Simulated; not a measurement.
# Na2P, PBE: a self-consistent calculation at fixed positions

Program: an electronic-structure code (development build), plane waves with its own PAW datasets. The cell is a known structure type with other elements put in, at an estimated volume. It was generated, and needn't be a real material.

## Input

Lengths are in Å, energies in eV and positions fractional. Keys for the starting density, mixing and convergence are left out.

```yaml
crystal:
  lattice:
    - [3.340662, 0.0, 0.0]
    - [1.670331, -2.928957, 0.0]
    - [0.0, 0.0, -14.943436]
  atoms:
    - { symbol: Na, position: [0.267, 0.466, 0.3952] }
    - { symbol: Na, position: [0.267, 0.466, 0.6048] }
    - { symbol: P, position: [0.932, 0.136, 0.5] }
kpoints:
  mp_grid: { grid: [6, 6, 2], shift: [0.0, 0.5, 0.0] }
magnetization:
  spin_polarized: false
scf:
  occupations: { method: fermi_dirac, width: 0.0457 }
  lower_state_search: "off"
hamiltonian:
  pseudopotentials: { kind: paw }
  xc: pbe
basis:
  ecutwfc: 420
```

## Result

- Free energy: -3726.9891 eV per cell, -1242.3297 eV per atom (its zero depends on the PAW datasets)
- Energy extrapolated to zero smearing: -3726.9811 eV per cell
- Valence electrons: 23
- k-points at the start of the run: 24
- Spin: not polarised

Electrons near each atom are the smooth valence density's integral over a sphere (radii in Å: Na 1.40, P 1.39). The spheres may overlap, only waves up to 11 Å⁻¹ are summed, and the values aren't ionic charges.

| Atom | Electrons |
|---|---|
| Na 1 | 8.61 |
| Na 2 | 8.61 |
| P 3 | 4.40 |

Long-wave Fourier components of the smooth valence density, as its integral over the cell times exp(-iG·r), in electrons:

| h k l | d, Å | Re | Im |
|---|---|---|---|
| 0 0 1 | 14.943 | -18.8 | 0.00 |
| 0 0 2 | 7.472 | 8.72 | 0.00 |
| 0 0 3 | 4.981 | 2.41 | 0.00 |
| 0 0 4 | 3.736 | -9.99 | 0.00 |
| 0 0 5 | 2.989 | 11.6 | 0.00 |
| 0 1 0 | 2.929 | -11.7 | -4.14 |
| 1 0 0 | 2.902 | 0.20 | -12.3 |
| 1 1 0 | 2.902 | 0.20 | 12.3 |
| 0 1 1 | 2.874 | 9.00 | 3.47 |
| 0 1 -1 | 2.874 | 9.00 | 3.47 |
| 1 0 1 | 2.849 | -0.40 | 9.56 |
| 1 0 -1 | 2.849 | -0.40 | 9.56 |
| 1 1 1 | 2.849 | -0.40 | -9.56 |
| 1 1 -1 | 2.849 | -0.40 | -9.56 |

This state isn't known to be the ground state.
